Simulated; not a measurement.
# Al16Sr4, r2SCAN: a self-consistent calculation at fixed positions

Program: an electronic-structure code (development build), plane waves with its own PAW datasets. The cell is a slab in vacuum. It was generated, and needn't be a real material.

## Input

Lengths are in Å, energies in eV and positions fractional. Keys for the starting density, mixing and convergence are left out.

```yaml
crystal:
  lattice:
    - [4.329537, 0.0, 0.0]
    - [2.16693, 5.820634, 0.0]
    - [0.0, 0.0, 28.484703]
  atoms:
    - { symbol: Al, position: [0.123574, 0.737641, 0.127034] }
    - { symbol: Al, position: [0.017355, 0.035304, 0.26142] }
    - { symbol: Al, position: [0.864222, 0.301353, 0.407737] }
    - { symbol: Al, position: [0.680588, 0.591575, 0.542348] }
    - { symbol: Al, position: [0.7199, 0.597234, 0.055633] }
    - { symbol: Al, position: [0.557183, 0.901998, 0.187747] }
    - { symbol: Al, position: [0.425524, 0.171694, 0.336787] }
    - { symbol: Al, position: [0.306461, 0.440148, 0.470934] }
    - { symbol: Al, position: [0.321056, 0.342384, 0.075449] }
    - { symbol: Al, position: [0.182097, 0.633725, 0.212293] }
    - { symbol: Al, position: [0.052697, 0.885854, 0.354065] }
    - { symbol: Al, position: [0.92988, 0.175352, 0.49508] }
    - { symbol: Al, position: [0.513504, 0.992742, 0.111126] }
    - { symbol: Al, position: [0.352454, 0.283291, 0.243403] }
    - { symbol: Al, position: [0.234661, 0.528964, 0.380058] }
    - { symbol: Al, position: [0.126031, 0.837666, 0.52755] }
    - { symbol: Sr, position: [0.0103, 0.002677, 0.026722] }
    - { symbol: Sr, position: [0.857621, 0.324845, 0.160327] }
    - { symbol: Sr, position: [0.693399, 0.581555, 0.302474] }
    - { symbol: Sr, position: [0.583688, 0.87971, 0.440935] }
kpoints:
  mp_grid: { grid: [5, 3, 1], shift: [0.0, 0.0, 0.0] }
magnetization:
  spin_polarized: false
scf:
  occupations: { method: methfessel_paxton, width: 0.238 }
  lower_state_search: "off"
hamiltonian:
  pseudopotentials: { kind: paw }
  xc: r2scan
basis:
  ecutwfc: 500
```

## Result

- Free energy: -22864.8001 eV per cell, -1143.2400 eV per atom (its zero depends on the PAW datasets)
- Energy extrapolated to zero smearing: -22864.7990 eV per cell
- Valence electrons: 88
- k-points at the start of the run: 8
- Spin: not polarised

Electrons near each atom are the smooth valence density's integral over a sphere (radii in Å: Al 1.40, Sr 1.40). The spheres may overlap, only waves up to 11 Å⁻¹ are summed, and the values aren't ionic charges.

| Atom | Electrons |
|---|---|
| Al 1 | 2.18 |
| Al 2 | 2.06 |
| Al 3 | 2.11 |
| Al 4 | 1.91 |
| Al 5 | 1.99 |
| Al 6 | 2.23 |
| Al 7 | 2.12 |
| Al 8 | 2.04 |
| Al 9 | 2.27 |
| Al 10 | 2.38 |
| Al 11 | 2.30 |
| Al 12 | 2.32 |
| Al 13 | 2.52 |
| Al 14 | 2.39 |
| Al 15 | 2.52 |
| Al 16 | 2.26 |
| Sr 17 | 8.05 |
| Sr 18 | 8.17 |
| Sr 19 | 8.14 |
| Sr 20 | 8.13 |

Long-wave Fourier components of the smooth valence density, as its integral over the cell times exp(-iG·r), in electrons:

| h k l | d, Å | Re | Im |
|---|---|---|---|
| 0 0 1 | 28.485 | -5.53 | -48.7 |
| 0 0 2 | 14.242 | 8.26 | -2.99 |
| 0 0 3 | 9.495 | -4.63 | -13.6 |
| 0 0 4 | 7.121 | 4.77 | -2.54 |
| 0 1 0 | 5.821 | 2.12 | 2.18 |
| 0 1 1 | 5.703 | 2.36 | -3.04 |
| 0 1 -1 | 5.703 | 4.61 | -11.0 |
| 0 0 5 | 5.697 | -1.41 | -4.36 |
| 0 1 2 | 5.388 | 6.13 | 3.32 |
| 0 1 -2 | 5.388 | 18.9 | 3.89 |
| 0 1 3 | 4.962 | 1.77 | -4.04 |
| 0 1 -3 | 4.962 | 1.45 | 12.3 |
| 0 0 6 | 4.747 | 7.90 | 1.47 |
| 0 1 4 | 4.507 | 8.81 | 6.41 |

This state isn't known to be the ground state.
